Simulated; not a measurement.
# O4Ga2Rb2, a composed functional: a self-consistent calculation at fixed positions

Program: an electronic-structure code (development build), plane waves with its own PAW datasets. The cell is a known structure type with other elements put in, then strained and with its atoms displaced. It was generated, and needn't be a real material.

## Input

Lengths are in Å, energies in eV and positions fractional. Keys for the starting density, mixing and convergence are left out.

```yaml
crystal:
  lattice:
    - [0.057183, 4.095984, 4.026385]
    - [3.990462, 0.060344, 4.023224]
    - [3.998365, 4.100726, 0.052441]
  atoms:
    - { symbol: O, position: [0.126425, 0.107134, 0.134795] }
    - { symbol: O, position: [0.622163, 0.092108, 0.174254] }
    - { symbol: O, position: [0.119697, 0.128771, 0.647929] }
    - { symbol: O, position: [0.128185, 0.641928, 0.127493] }
    - { symbol: Ga, position: [0.978677, 0.028774, 0.992863] }
    - { symbol: Ga, position: [0.227519, 0.247569, 0.282348] }
    - { symbol: Rb, position: [0.497015, 0.524848, 0.477642] }
    - { symbol: Rb, position: [0.742217, 0.783855, 0.744239] }
kpoints:
  mp_grid: { grid: [4, 4, 4], shift: [0.5, 0.5, 0.0] }
magnetization:
  spin_polarized: false
scf:
  occupations: { method: fermi_dirac, width: 0.036 }
  lower_state_search: "off"
hamiltonian:
  pseudopotentials: { kind: paw }
  xc: { exchange: { b88: 0.2, rpw86: 0.8 }, correlation: pbe }
basis:
  ecutwfc: 420
```

## Result

- Free energy: -16507.5753 eV per cell, -2063.4469 eV per atom (its zero depends on the PAW datasets)
- Energy extrapolated to zero smearing: -16507.5753 eV per cell
- Valence electrons: 68
- k-points at the start of the run: 32
- Spin: not polarised

Electrons near each atom are the smooth valence density's integral over a sphere (radii in Å: O 0.95, Ga 1.40, Rb 1.40). The spheres may overlap, only waves up to 11 Å⁻¹ are summed, and the values aren't ionic charges.

| Atom | Electrons |
|---|---|
| O 1 | 5.80 |
| O 2 | 5.86 |
| O 3 | 6.02 |
| O 4 | 5.78 |
| Ga 5 | 15.12 |
| Ga 6 | 13.90 |
| Rb 7 | 7.44 |
| Rb 8 | 7.46 |

Long-wave Fourier components of the smooth valence density, as the integral over the cell of the density times exp(-iG·r), in electrons:

| h k l | d, Å | Re | Im |
|---|---|---|---|
| 1 1 1 | 4.696 | 13.6 | 10.7 |
| 0 0 1 | 4.615 | 8.97 | -13.4 |
| 1 0 0 | 4.607 | 13.4 | -11.0 |
| 0 1 0 | 4.604 | 15.2 | -11.7 |
| 1 0 1 | 4.067 | 1.36 | 2.57 |
| 1 1 0 | 3.998 | 0.19 | -2.01 |
| 0 1 1 | 3.965 | 1.40 | 1.33 |
| 2 1 1 | 2.871 | 25.1 | 0.78 |
| 1 1 2 | 2.862 | 24.6 | -2.64 |
| 1 2 1 | 2.833 | 24.7 | -3.48 |
| 0 1 -1 | 2.832 | 23.7 | 0.66 |
| 1 -1 0 | 2.817 | 24.3 | 5.66 |
| 1 0 -1 | 2.798 | 24.4 | 1.29 |
| 2 1 2 | 2.466 | 0.08 | 2.68 |

This state isn't known to be the ground state.
